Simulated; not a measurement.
# K3Au3Hf2, a composed functional: a self-consistent calculation at fixed positions

Program: an electronic-structure code (development build), plane waves with its own PAW datasets. The cell is a known structure type with other elements put in, at an estimated volume. It was generated, and needn't be a real material.

## Input

Lengths are in Å, energies in eV and positions fractional. Keys for the starting density, mixing and convergence are left out.

```yaml
crystal:
  lattice:
    - [6.011068, 0.0, 0.0]
    - [-3.005534, 5.205742, 0.0]
    - [-3.005534, 1.735247, 6.956982]
  atoms:
    - { symbol: K, position: [0.5, 0.5, 0.5] }
    - { symbol: Au, position: [0.5, 0.0, 0.0] }
    - { symbol: Au, position: [0.0, 0.5, 0.0] }
    - { symbol: Au, position: [0.5, 0.5, 0.0] }
    - { symbol: Hf, position: [0.2423, 0.7577, 0.7269] }
    - { symbol: Hf, position: [0.7577, 0.2423, 0.2731] }
    - { symbol: K, position: [0.0807, 0.9193, 0.2421] }
    - { symbol: K, position: [0.9193, 0.0807, 0.7579] }
kpoints:
  mp_grid: { grid: [2, 2, 2], shift: [0, 0, 0] }
magnetization:
  spin_polarized: false
scf:
  occupations: { method: cold, width: 0.0812 }
hamiltonian:
  pseudopotentials: { kind: paw }
  xc: { exchange: pbe, correlation: pbe, exx: { coeff: 0.224 } }
basis:
  ecutwfc: 420
```

## Result

The hybrid ran on the mesh above. Its free energy and density were then corrected to a 4×4×3 mesh, by adding the change that a PBE run showed between the two meshes.

- Free energy: -75497.9154 eV per cell, -9437.2394 eV per atom (its zero depends on the PAW datasets)
- Valence electrons: 136
- k-points at the start of the run: 4
- Spin: not polarised

Electrons near each atom are the smooth valence density's integral over a sphere (radii in Å: K 1.40, Au 1.40, Hf 1.40). The spheres may overlap, only waves up to 11 Å⁻¹ are summed, and the values aren't ionic charges.

| Atom | Electrons |
|---|---|
| K 1 | 7.88 |
| Au 2 | 18.01 |
| Au 3 | 18.01 |
| Au 4 | 18.01 |
| Hf 5 | 23.99 |
| Hf 6 | 23.99 |
| K 7 | 7.93 |
| K 8 | 7.93 |

Long-wave Fourier components of the smooth valence density, as its integral over the cell times exp(-iG·r), in electrons:

| h k l | d, Å | Re | Im |
|---|---|---|---|
| 0 0 1 | 6.957 | 38.1 | 0.00 |
| 1 0 0 | 5.051 | -8.54 | 0.00 |
| 1 -1 -1 | 5.051 | -8.55 | 0.00 |
| 0 1 0 | 5.051 | -8.54 | 0.00 |
| 1 -1 0 | 4.658 | -44.0 | 0.00 |
| 0 1 1 | 4.658 | -44.0 | 0.00 |
| 1 0 -1 | 4.658 | -44.0 | 0.00 |
| 1 0 1 | 3.685 | 25.1 | 0.00 |
| 1 -1 -2 | 3.685 | 25.1 | 0.00 |
| 0 1 -1 | 3.685 | 25.1 | 0.00 |
| 0 0 2 | 3.478 | -2.18 | 0.00 |
| 0 1 2 | 3.257 | -18.1 | 0.00 |
| 1 0 -2 | 3.257 | -18.1 | 0.00 |
| 1 -1 1 | 3.257 | -18.1 | 0.00 |

This state isn't known to be the ground state.
